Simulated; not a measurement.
# Mg2Sn2Ni4, RPBE: a self-consistent calculation at fixed positions

Program: an electronic-structure code (development build), plane waves with its own PAW datasets. The cell is a slab in vacuum. It was generated, and needn't be a real material.

## Input

Lengths are in Å, energies in eV and positions fractional. Keys for the starting density, mixing and convergence are left out.

```yaml
crystal:
  lattice:
    - [4.233439, 0.0, 0.0]
    - [2.257296, -3.842304, 0.0]
    - [0.0, 0.0, 23.16980178]
  atoms:
    - { symbol: Mg, position: [0.328635, 0.269319, 0.44202935] }
    - { symbol: Mg, position: [0.074946, 0.904434, 0.59618096] }
    - { symbol: Sn, position: [0.954388, 0.965267, 0.36685683] }
    - { symbol: Sn, position: [0.685158, 0.599273, 0.52155935] }
    - { symbol: Ni, position: [0.020868, 0.921455, 0.48026068] }
    - { symbol: Ni, position: [0.766547, 0.549334, 0.63314317] }
    - { symbol: Ni, position: [0.654509, 0.61548, 0.40330237] }
    - { symbol: Ni, position: [0.388921, 0.23536, 0.55838694] }
kpoints:
  mp_grid: { grid: [5, 5, 1], shift: [0.0, 0.5, 0.0] }
magnetization:
  spin_polarized: false
scf:
  occupations: { method: fermi_dirac, width: 0.1259 }
  lower_state_search: "off"
hamiltonian:
  pseudopotentials: { kind: paw }
  xc: rpbe
efield:
  axis: 3
  dipole_correction: true
basis:
  ecutwfc: 420
```

## Result

- Free energy: -39296.8235 eV per cell, -4912.1029 eV per atom (its zero depends on the PAW datasets)
- Energy extrapolated to zero smearing: -39296.6780 eV per cell
- Valence electrons: 120
- k-points at the start of the run: 13
- Spin: not polarised

Electrons near each atom are the smooth valence density's integral over a sphere (radii in Å: Mg 1.40, Sn 1.40, Ni 1.38). The spheres may overlap, only waves up to 11 Å⁻¹ are summed, and the values aren't ionic charges.

| Atom | Electrons |
|---|---|
| Mg 1 | 9.24 |
| Mg 2 | 9.18 |
| Sn 3 | 12.29 |
| Sn 4 | 12.50 |
| Ni 5 | 17.70 |
| Ni 6 | 17.29 |
| Ni 7 | 17.61 |
| Ni 8 | 17.61 |

Long-wave Fourier components of the smooth valence density, as its integral over the cell times exp(-iG·r), in electrons:

| h k l | d, Å | Re | Im |
|---|---|---|---|
| 0 0 1 | 23.170 | -102 | 0.96 |
| 0 0 2 | 11.585 | 56.7 | -1.36 |
| 0 0 3 | 7.723 | -9.12 | 0.91 |
| 0 0 4 | 5.793 | -19.6 | -0.03 |
| 0 0 5 | 4.634 | 22.5 | -0.20 |
| 0 0 6 | 3.862 | -8.39 | -1.13 |
| 0 1 0 | 3.842 | -3.80 | 11.1 |
| 0 1 1 | 3.791 | 5.52 | -17.0 |
| 0 1 -1 | 3.791 | -2.70 | 1.62 |
| 1 1 0 | 3.765 | 3.15 | -11.9 |
| 1 1 1 | 3.716 | 1.84 | -1.39 |
| 1 1 -1 | 3.716 | -6.54 | 16.1 |
| 1 0 0 | 3.650 | 4.96 | 16.5 |
| 0 1 2 | 3.647 | -3.33 | 10.3 |

This state isn't known to be the ground state.
